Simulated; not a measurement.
# V6Os2, RPBE: a self-consistent calculation at fixed positions

Program: an electronic-structure code (development build), plane waves with its own PAW datasets. The cell is a known structure type with other elements put in, then strained and with its atoms displaced. It was generated, and needn't be a real material.

## Input

Lengths are in Å, energies in eV and positions fractional. Keys for the starting density, mixing and convergence are left out.

```yaml
crystal:
  lattice:
    - [4.999599, 0.002704, -0.0052]
    - [0.002704, 5.062507, -0.016328]
    - [-0.0052, -0.016328, 5.120333]
  atoms:
    - { symbol: V, position: [0.257458, 0.011843, 0.514815] }
    - { symbol: V, position: [0.497825, 0.758117, 0.001316] }
    - { symbol: V, position: [0.77005, 0.984267, 0.504998] }
    - { symbol: V, position: [0.510079, 0.2249, 0.991249] }
    - { symbol: V, position: [0.005325, 0.497934, 0.751068] }
    - { symbol: V, position: [0.999278, 0.494404, 0.260202] }
    - { symbol: Os, position: [0.00012, 0.001728, 0.998231] }
    - { symbol: Os, position: [0.504863, 0.534383, 0.500559] }
kpoints:
  mp_grid: { grid: [4, 4, 4], shift: [0.5, 0.5, 0.5] }
magnetization:
  spin_polarized: false
scf:
  occupations: { method: fermi_dirac }
  lower_state_search: "off"
hamiltonian:
  pseudopotentials: { kind: paw }
  xc: rpbe
basis:
  ecutwfc: 420
```

## Result

- Free energy: -40297.1966 eV per cell, -5037.1496 eV per atom (its zero depends on the PAW datasets)
- Energy extrapolated to zero smearing: -40297.0527 eV per cell
- Valence electrons: 110
- k-points at the start of the run: 32
- Spin: not polarised

Electrons near each atom are the smooth valence density's integral over a sphere (radii in Å: V 1.40, Os 1.40). The spheres may overlap, only waves up to 11 Å⁻¹ are summed, and the values aren't ionic charges.

| Atom | Electrons |
|---|---|
| V 1 | 12.15 |
| V 2 | 12.17 |
| V 3 | 12.18 |
| V 4 | 12.13 |
| V 5 | 12.11 |
| V 6 | 12.09 |
| Os 7 | 14.73 |
| Os 8 | 14.71 |

Long-wave Fourier components of the smooth valence density, as its integral over the cell times exp(-iG·r), in electrons:

| h k l | d, Å | Re | Im |
|---|---|---|---|
| 0 0 1 | 5.120 | -0.60 | 2.09 |
| 0 1 0 | 5.062 | 2.52 | 2.52 |
| 1 0 0 | 5.000 | 0.88 | 0.54 |
| 0 1 -1 | 3.611 | 4.59 | -3.84 |
| 0 1 1 | 3.588 | 5.37 | -1.20 |
| 1 0 -1 | 3.581 | 0.40 | 0.50 |
| 1 0 1 | 3.574 | 2.19 | -0.19 |
| 1 1 0 | 3.559 | 0.10 | -2.88 |
| 1 -1 0 | 3.555 | 2.03 | 2.77 |
| 1 1 -1 | 2.931 | 0.89 | 1.97 |
| 1 -1 1 | 2.925 | -2.89 | -1.08 |
| 1 -1 -1 | 2.916 | -4.64 | -1.28 |
| 1 1 1 | 2.914 | -0.11 | 1.93 |
| 0 0 2 | 2.560 | 29.6 | 0.01 |

This state isn't known to be the ground state.
